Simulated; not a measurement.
# Ti2Te2, r2SCAN: a self-consistent calculation at fixed positions

Program: an electronic-structure code (development build), plane waves with its own PAW datasets. The cell is a known structure type with other elements put in, at an estimated volume. It was generated, and needn't be a real material.

## Input

Lengths are in Å, energies in eV and positions fractional. Keys for the starting density, mixing and convergence are left out.

```yaml
crystal:
  lattice:
    - [6.02114287, 3.01057144, 3.01057144]
    - [3.01057144, 6.02114287, 3.01057144]
    - [3.01057144, 3.01057144, 6.02114287]
  atoms:
    - { symbol: Ti, position: [0.0, 0.0, 0.0], spin: 2.0 }
    - { symbol: Ti, position: [0.5, 0.5, 0.5], spin: -2.0 }
    - { symbol: Te, position: [0.25, 0.25, 0.25] }
    - { symbol: Te, position: [0.75, 0.75, 0.75] }
kpoints:
  mp_grid: { grid: [5, 5, 5], shift: [0.0, 0.0, 0.0] }
magnetization:
  spin_polarized: true
scf:
  occupations: { method: fermi_dirac }
hamiltonian:
  pseudopotentials: { kind: paw }
  xc: r2scan
basis:
  ecutwfc: 500
```

## Result

- Free energy: -19000.7452 eV per cell, -4750.1863 eV per atom (its zero depends on the PAW datasets)
- Energy extrapolated to zero smearing: -19000.7309 eV per cell
- Valence electrons: 56
- k-points at the start of the run: 63 (the crystal's symmetry wasn't imposed)
- Spin: collinear
- Total spin moment of the cell: about 0.0 μB

Electrons near each atom are the smooth valence density's integral over a sphere (radii in Å: Ti 1.40, Te 1.40). The spheres may overlap, only waves up to 11 Å⁻¹ are summed, and the values aren't ionic charges. The spin moments are the program's own, from other spheres that don't overlap.

| Atom | Electrons | Spin moment, μB |
|---|---|---|
| Ti 1 | 10.54 | 1.67 |
| Ti 2 | 10.54 | -1.67 |
| Te 3 | 14.24 | 0.00 |
| Te 4 | 14.24 | 0.00 |

Long-wave Fourier components of the smooth valence density, as its integral over the cell times exp(-iG·r), in electrons:

| h k l | d, Å | Re | Im |
|---|---|---|---|
| 2 2 2 | 3.476 | -5.09 | 0.00 |
| 0 1 1 | 3.476 | -5.09 | 0.00 |
| 1 0 1 | 3.476 | -5.09 | 0.00 |
| 1 1 0 | 3.476 | -5.04 | 0.00 |
| 1 2 1 | 3.011 | 33.5 | 0.00 |
| 1 1 2 | 3.011 | 33.4 | 0.00 |
| 2 1 1 | 3.011 | 33.5 | 0.00 |
| 2 3 3 | 2.129 | 23.4 | 0.00 |
| 3 3 2 | 2.129 | 23.7 | 0.00 |
| 3 2 3 | 2.129 | 23.4 | 0.00 |
| 1 0 -1 | 2.129 | 23.7 | 0.00 |
| 1 -1 0 | 2.129 | 23.4 | 0.00 |
| 0 1 -1 | 2.129 | 23.7 | 0.00 |
| 3 3 4 | 1.815 | -1.88 | 0.00 |

This state isn't known to be the ground state.
